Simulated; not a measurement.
# Pb2Pd2O4, a composed functional: a self-consistent calculation at fixed positions

Program: an electronic-structure code (development build), plane waves with its own PAW datasets. The cell is strained, with displaced atoms. It was generated, and needn't be a real material. It carries a charge of +1 e.

## Input

Lengths are in Å, energies in eV and positions fractional. Keys for the starting density, mixing and convergence are left out.

```yaml
crystal:
  lattice:
    - [-0.000533, -0.000541, 4.588826]
    - [4.656268, -2.689887, 2.294189]
    - [4.657164, 2.690516, -2.295271]
  atoms:
    - { symbol: Pb, position: [0.041422, 0.727191, 0.323348] }
    - { symbol: Pb, position: [0.961108, 0.270828, 0.739941] }
    - { symbol: Pd, position: [0.453554, 0.037736, 0.482203] }
    - { symbol: Pd, position: [0.394907, 0.553384, 0.983144] }
    - { symbol: O, position: [0.980898, 0.341556, 0.373615] }
    - { symbol: O, position: [0.499383, 0.104217, 0.205692] }
    - { symbol: O, position: [0.046457, 0.629206, 0.672341] }
    - { symbol: O, position: [0.481588, 0.871215, 0.844522] }
kpoints:
  mp_grid: { grid: [5, 4, 4], shift: [0.5, 0.0, 0.0] }
magnetization:
  spin_polarized: false
scf:
  occupations: { method: fermi_dirac }
  lower_state_search: "off"
hamiltonian:
  pseudopotentials: { kind: paw }
  xc: { exchange: r2scan, correlation: pbesol }
total_charge: 1
basis:
  ecutwfc: 500
```

## Result

- Free energy: -40143.0527 eV per cell, -5017.8816 eV per atom (its zero depends on the PAW datasets)
- Energy extrapolated to zero smearing: -40142.9985 eV per cell
- Valence electrons: 87
- k-points at the start of the run: 42
- Spin: not polarised

Electrons near each atom are the smooth valence density's integral over a sphere (radii in Å: Pb 1.40, Pd 1.40, O 0.95). The spheres may overlap, only waves up to 11 Å⁻¹ are summed, and the values aren't ionic charges.

| Atom | Electrons |
|---|---|
| Pb 1 | 12.12 |
| Pb 2 | 12.01 |
| Pd 3 | 18.24 |
| Pd 4 | 17.87 |
| O 5 | 5.76 |
| O 6 | 5.87 |
| O 7 | 6.03 |
| O 8 | 5.65 |

Long-wave Fourier components of the smooth valence density, as the integral over the cell of the density times exp(-iG·r), in electrons:

| h k l | d, Å | Re | Im |
|---|---|---|---|
| 0 0 1 | 4.659 | -6.91 | 1.17 |
| 0 1 0 | 4.658 | -1.07 | 1.37 |
| 0 1 1 | 4.657 | -14.7 | 1.75 |
| 1 0 -1 | 4.117 | -10.5 | -6.26 |
| 1 1 0 | 4.116 | -10.1 | 2.60 |
| 1 1 -1 | 3.492 | 9.30 | -2.44 |
| 1 0 0 | 3.491 | -6.00 | -13.0 |
| 1 0 -2 | 2.794 | -29.2 | -8.85 |
| 1 -1 -1 | 2.793 | 31.7 | 15.5 |
| 1 2 0 | 2.793 | -39.5 | 1.51 |
| 1 1 1 | 2.793 | 32.3 | 4.25 |
| 0 1 -1 | 2.690 | -16.0 | 9.44 |
| 0 1 2 | 2.689 | -4.94 | 3.51 |
| 0 2 1 | 2.689 | -0.58 | -1.54 |

This state isn't known to be the ground state.
